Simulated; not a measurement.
# Ir4Cm2, PBE: a self-consistent calculation at fixed positions

Program: an electronic-structure code (development build), plane waves with its own PAW datasets. The cell is strained, with displaced atoms. It was generated, and needn't be a real material.

## Input

Lengths are in Å, energies in eV and positions fractional. Keys for the starting density, mixing and convergence are left out.

```yaml
crystal:
  lattice:
    - [-0.013199, 3.822201, 3.783174]
    - [3.855148, 0.022579, 3.747397]
    - [3.853409, 3.784685, 0.024318]
  atoms:
    - { symbol: Ir, position: [0.623321, 0.633714, 0.623451] }
    - { symbol: Ir, position: [0.109222, 0.658632, 0.603216] }
    - { symbol: Ir, position: [0.640775, 0.619989, 0.124392] }
    - { symbol: Ir, position: [0.621619, 0.13182, 0.619744] }
    - { symbol: Cm, position: [0.997913, 0.010034, 0.990154] }
    - { symbol: Cm, position: [0.240595, 0.251388, 0.248551] }
kpoints:
  mp_grid: { grid: [4, 4, 4], shift: [0.5, 0.0, 0.5] }
magnetization:
  spin_polarized: true
scf:
  occupations: { method: fermi_dirac }
hamiltonian:
  pseudopotentials: { kind: paw }
  xc: pbe
basis:
  ecutwfc: 420
```

## Result

- Free energy: -80133.8817 eV per cell, -13355.6469 eV per atom (its zero depends on the PAW datasets)
- Energy extrapolated to zero smearing: -80133.8114 eV per cell
- Valence electrons: 104
- k-points at the start of the run: 32
- Spin: collinear
- Total spin moment of the cell: about 0.0 μB

Electrons near each atom are the smooth valence density's integral over a sphere (radii in Å: Ir 1.40, Cm 1.40). The spheres may overlap, only waves up to 11 Å⁻¹ are summed, and the values aren't ionic charges. The spin moments are the program's own, from other spheres that don't overlap.

| Atom | Electrons | Spin moment, μB |
|---|---|---|
| Ir 1 | 16.11 | 0.00 |
| Ir 2 | 16.12 | -0.01 |
| Ir 3 | 16.12 | 0.00 |
| Ir 4 | 16.13 | 0.00 |
| Cm 5 | 15.49 | -6.60 |
| Cm 6 | 15.49 | 6.57 |

Long-wave Fourier components of the smooth valence density, as its integral over the cell times exp(-iG·r), in electrons:

| h k l | d, Å | Re | Im |
|---|---|---|---|
| 1 0 0 | 4.423 | -3.24 | 7.30 |
| 1 1 1 | 4.403 | -6.25 | -5.45 |
| 0 1 0 | 4.367 | -3.70 | 6.27 |
| 0 0 1 | 4.364 | -6.98 | 4.63 |
| 0 1 1 | 3.861 | -1.77 | 0.01 |
| 1 0 1 | 3.792 | -0.78 | -0.29 |
| 1 1 0 | 3.753 | 0.27 | -1.22 |
| 1 -1 0 | 2.711 | 17.2 | -2.69 |
| 1 1 2 | 2.700 | 16.7 | 3.80 |
| 1 0 -1 | 2.695 | 16.8 | 1.18 |
| 2 1 1 | 2.689 | 16.6 | -0.82 |
| 1 2 1 | 2.687 | 16.6 | -0.85 |
| 0 1 -1 | 2.646 | 15.8 | -4.28 |
| 1 -1 -1 | 2.326 | 16.7 | 17.4 |

This state isn't known to be the ground state. An open f shell has many self-consistent states, and a run often ends in a higher one.
